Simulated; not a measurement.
# Sc2, PBE: a self-consistent calculation at fixed positions

Program: an electronic-structure code (development build), plane waves with its own PAW datasets. The cell is a known structure type with other elements put in, at an estimated volume. It was generated, and needn't be a real material.

## Input

Lengths are in Å, energies in eV and positions fractional. Keys for the starting density, mixing and convergence are left out.

```yaml
crystal:
  lattice:
    - [3.70507, 0.0, 0.0]
    - [-1.852535, 3.208685, 0.0]
    - [0.0, 0.0, 6.055045]
  atoms:
    - { symbol: Sc, position: [0.33333, 0.66667, 0.25] }
    - { symbol: Sc, position: [0.66666, 0.33333, 0.75] }
kpoints:
  mp_grid: { grid: [6, 6, 3], shift: [0.0, 0.0, 0.0] }
magnetization:
  spin_polarized: false
scf:
  occupations: { method: methfessel_paxton, width: 0.033 }
  lower_state_search: "off"
hamiltonian:
  pseudopotentials: { kind: paw }
  xc: pbe
basis:
  ecutwfc: 420
```

## Result

- Free energy: -4270.6023 eV per cell, -2135.3011 eV per atom (its zero depends on the PAW datasets)
- Energy extrapolated to zero smearing: -4270.6020 eV per cell
- Valence electrons: 22
- k-points at the start of the run: 14
- Spin: not polarised

Electrons near each atom are the smooth valence density's integral over a sphere (radii in Å: Sc 1.40). The spheres may overlap, only waves up to 11 Å⁻¹ are summed, and the values aren't ionic charges.

| Atom | Electrons |
|---|---|
| Sc 1 | 9.18 |
| Sc 2 | 9.18 |

Long-wave Fourier components of the smooth valence density, as its integral over the cell times exp(-iG·r), in electrons:

| h k l | d, Å | Re | Im |
|---|---|---|---|
| 0 1 0 | 3.209 | -6.53 | 0.00 |
| 1 0 0 | 3.209 | -6.53 | 0.00 |
| 1 -1 0 | 3.209 | -6.53 | 0.00 |
| 0 0 2 | 3.027 | -12.4 | 0.00 |
| 0 1 1 | 2.835 | 10.2 | 0.00 |
| 0 1 -1 | 2.835 | -10.2 | 0.00 |
| 1 0 1 | 2.835 | -10.2 | 0.00 |
| 1 0 -1 | 2.835 | 10.2 | 0.00 |
| 1 -1 1 | 2.835 | 10.2 | 0.00 |
| 1 -1 -1 | 2.835 | -10.2 | 0.00 |
| 0 1 2 | 2.202 | 4.73 | 0.00 |
| 0 1 -2 | 2.202 | 4.73 | 0.00 |
| 1 0 2 | 2.202 | 4.73 | 0.00 |
| 1 0 -2 | 2.202 | 4.73 | 0.00 |

This state isn't known to be the ground state.
